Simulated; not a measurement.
# S4MnAsCl, revPBE: a self-consistent calculation at fixed positions

Program: an electronic-structure code (development build), plane waves with its own PAW datasets. The cell is a crystal's, with a point defect. It was generated, and needn't be a real material.

## Input

Lengths are in Å, energies in eV and positions fractional. Keys for the starting density, mixing and convergence are left out.

```yaml
crystal:
  lattice:
    - [0.05939, 5.967073, 0.061563]
    - [6.177689, 0.05939, -0.189547]
    - [3.271209, 2.963646, -4.873902]
  atoms:
    - { symbol: S, position: [0.38845, 0.445885, 0.701667] }
    - { symbol: S, position: [0.548573, 0.090165, 0.288416] }
    - { symbol: S, position: [0.872576, 0.801852, 0.748989] }
    - { symbol: S, position: [0.191312, 0.652564, 0.235234] }
    - { symbol: Mn, position: [0.982871, 0.006969, 0.015304] }
    - { symbol: As, position: [0.232758, 0.76979, 0.490566] }
    - { symbol: Cl, position: [0.918448, 0.43937, 0.132393] }
kpoints:
  mp_grid: { grid: [4, 4, 4], shift: [0.0, 0.5, 0.0] }
magnetization:
  spin_polarized: false
scf:
  occupations: { method: fermi_dirac, width: 0.0601 }
  lower_state_search: "off"
hamiltonian:
  pseudopotentials: { kind: paw }
  xc: revpbe
total_charge: -2
basis:
  ecutwfc: 420
```

## Result

- Free energy: -13448.2948 eV per cell, -1921.1850 eV per atom (its zero depends on the PAW datasets)
- Energy extrapolated to zero smearing: -13448.2161 eV per cell
- Valence electrons: 63
- k-points at the start of the run: 32
- Spin: not polarised

Electrons near each atom are the smooth valence density's integral over a sphere (radii in Å: S 1.32, Mn 1.40, As 1.40, Cl 1.28). The spheres may overlap, only waves up to 11 Å⁻¹ are summed, and the values aren't ionic charges.

| Atom | Electrons |
|---|---|
| S 1 | 5.37 |
| S 2 | 5.53 |
| S 3 | 5.43 |
| S 4 | 5.36 |
| Mn 5 | 13.98 |
| As 6 | 14.80 |
| Cl 7 | 6.33 |

Long-wave Fourier components of the smooth valence density, as its integral over the cell times exp(-iG·r), in electrons:

| h k l | d, Å | Re | Im |
|---|---|---|---|
| 0 1 1 | 5.344 | 5.55 | -14.6 |
| 1 0 0 | 5.117 | 16.0 | -11.1 |
| 0 1 0 | 5.048 | 7.69 | 13.9 |
| 1 0 1 | 5.019 | 14.9 | 13.3 |
| 0 0 1 | 4.802 | 1.78 | -6.07 |
| 1 1 1 | 4.332 | -5.06 | -2.35 |
| 1 -1 0 | 4.244 | -4.70 | -1.92 |
| 1 -1 -1 | 3.277 | 18.0 | -10.1 |
| 1 1 2 | 3.263 | 19.5 | -8.88 |
| 1 1 0 | 3.172 | 18.5 | 7.16 |
| 1 -1 1 | 3.092 | 17.2 | 16.1 |
| 0 2 1 | 3.084 | 14.7 | -4.54 |
| 2 0 1 | 2.983 | 14.2 | 4.05 |
| 0 1 2 | 2.917 | 10.3 | 10.4 |

This state isn't known to be the ground state.
